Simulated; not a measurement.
# Fe2O4, r2SCAN +U: a self-consistent calculation at fixed positions

Program: an electronic-structure code (development build), plane waves with its own PAW datasets. The cell is a known structure type with other elements put in, at an estimated volume. It was generated, and needn't be a real material.

## Input

Lengths are in Å, energies in eV and positions fractional. Keys for the starting density, mixing and convergence are left out.

```yaml
crystal:
  lattice:
    - [4.48867429, 0.0, 0.0]
    - [0.0, 4.48867429, 0.0]
    - [0.0, 0.0, 2.95063757]
  atoms:
    - { symbol: Fe, position: [0.0, 0.0, 0.0], spin: 4.0 }
    - { symbol: Fe, position: [0.5, 0.5, 0.5], spin: 4.0 }
    - { symbol: O, position: [0.304, 0.304, 0.0] }
    - { symbol: O, position: [0.696, 0.696, 0.0] }
    - { symbol: O, position: [0.804, 0.196, 0.5] }
    - { symbol: O, position: [0.196, 0.804, 0.5] }
kpoints:
  mp_grid: { grid: [4, 4, 6], shift: [0.0, 0.0, 0.5] }
magnetization:
  spin_polarized: true
scf:
  occupations: { method: fermi_dirac, width: 0.0532 }
hamiltonian:
  pseudopotentials: { kind: paw }
  xc: r2scan
  hubbard:
    projectors: all-electron-ortho-atomic
    sites: [{ species: Fe, l: d, u_eff: 2.58 }]
basis:
  ecutwfc: 500
```

## Result

- Free energy: -11240.8991 eV per cell, -1873.4832 eV per atom (its zero depends on the PAW datasets)
- Energy extrapolated to zero smearing: -11240.8933 eV per cell
- Valence electrons: 56
- k-points at the start of the run: 18
- Spin: collinear
- Total spin moment of the cell: about 8.0 μB

Electrons near each atom are the smooth valence density's integral over a sphere (radii in Å: Fe 1.40, O 0.95). The spheres may overlap, only waves up to 11 Å⁻¹ are summed, and the values aren't ionic charges. The spin moments are the program's own, from other spheres that don't overlap.

| Atom | Electrons | Spin moment, μB |
|---|---|---|
| Fe 1 | 16.35 | 3.56 |
| Fe 2 | 16.35 | 3.56 |
| O 3 | 5.71 | 0.06 |
| O 4 | 5.71 | 0.06 |
| O 5 | 5.71 | 0.06 |
| O 6 | 5.71 | 0.06 |

Long-wave Fourier components of the smooth valence density, as its integral over the cell times exp(-iG·r), in electrons:

| h k l | d, Å | Re | Im |
|---|---|---|---|
| 1 1 0 | 3.174 | 24.7 | 0.00 |
| 1 -1 0 | 3.174 | 24.7 | 0.00 |
| 0 1 1 | 2.466 | 14.5 | 0.00 |
| 0 1 -1 | 2.466 | 14.5 | 0.00 |
| 1 0 1 | 2.466 | 14.5 | 0.00 |
| 1 0 -1 | 2.466 | 14.5 | 0.00 |
| 0 2 0 | 2.244 | 7.59 | 0.00 |
| 2 0 0 | 2.244 | 7.59 | 0.00 |
| 1 1 1 | 2.161 | -11.9 | 0.00 |
| 1 1 -1 | 2.161 | -11.9 | 0.00 |
| 1 -1 1 | 2.161 | 11.9 | 0.00 |
| 1 -1 -1 | 2.161 | 11.9 | 0.00 |
| 1 2 0 | 2.007 | 7.21 | 0.00 |
| 1 -2 0 | 2.007 | -7.21 | 0.00 |

This state isn't known to be the ground state.
